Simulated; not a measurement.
# GdInPd2, PBE +U: a self-consistent calculation at fixed positions

Program: an electronic-structure code (development build), plane waves with its own PAW datasets. The cell is strained, with displaced atoms. It was generated, and needn't be a real material.

## Input

Lengths are in Å, energies in eV and positions fractional. Keys for the starting density, mixing and convergence are left out.

```yaml
crystal:
  lattice:
    - [-0.001262, 3.405432, 3.401382]
    - [3.406523, -0.000832, 3.400952]
    - [3.408911, 3.40739, -0.00322]
  atoms:
    - { symbol: Gd, position: [0.542029, 0.541587, 0.479282] }
    - { symbol: In, position: [0.020604, 0.972035, 0.04805] }
    - { symbol: Pd, position: [0.265152, 0.222751, 0.239125] }
    - { symbol: Pd, position: [0.74395, 0.767336, 0.758967] }
kpoints:
  mp_grid: { grid: [5, 5, 5], shift: [0.5, 0.5, 0.0] }
magnetization:
  spin_polarized: true
scf:
  occupations: { method: fermi_dirac }
hamiltonian:
  pseudopotentials: { kind: paw }
  xc: pbe
  hubbard:
    projectors: all-electron-ortho-atomic
    sites:
      - { species: Gd, l: f, u_eff: 7.42 }
      - { species: Pd, l: d, u_eff: 1.59 }
basis:
  ecutwfc: 420
```

## Result

- Free energy: -28877.2498 eV per cell, -7219.3125 eV per atom (its zero depends on the PAW datasets)
- Energy extrapolated to zero smearing: -28877.2121 eV per cell
- Valence electrons: 67
- k-points at the start of the run: 63
- Spin: collinear
- Total spin moment of the cell: about 7.3 μB

Electrons near each atom are the smooth valence density's integral over a sphere (radii in Å: Gd 1.40, In 1.40, Pd 1.40). The spheres may overlap, only waves up to 11 Å⁻¹ are summed, and the values aren't ionic charges. The spin moments are the program's own, from other spheres that don't overlap.

| Atom | Electrons | Spin moment, μB |
|---|---|---|
| Gd 1 | 15.80 | 7.03 |
| In 2 | 11.55 | 0.01 |
| Pd 3 | 17.37 | 0.00 |
| Pd 4 | 17.35 | 0.00 |

Long-wave Fourier components of the smooth valence density, as its integral over the cell times exp(-iG·r), in electrons:

| h k l | d, Å | Re | Im |
|---|---|---|---|
| 0 0 1 | 3.936 | -1.98 | -4.37 |
| 1 0 0 | 3.933 | -4.90 | 2.16 |
| 0 1 0 | 3.932 | 0.78 | 5.00 |
| 1 1 1 | 3.931 | -6.50 | 2.50 |
| 0 1 1 | 3.408 | -5.41 | -3.51 |
| 1 0 1 | 3.407 | -6.66 | -4.47 |
| 1 1 0 | 3.403 | -7.30 | -5.45 |
| 1 1 2 | 2.410 | 31.7 | -5.08 |
| 1 0 -1 | 2.409 | 32.3 | -2.80 |
| 1 -1 0 | 2.409 | 32.5 | -2.94 |
| 0 1 -1 | 2.409 | 31.8 | 0.09 |
| 1 2 1 | 2.407 | 30.7 | -4.79 |
| 2 1 1 | 2.407 | 31.0 | -7.70 |
| 0 1 2 | 2.056 | -6.34 | -2.21 |

This state isn't known to be the ground state.
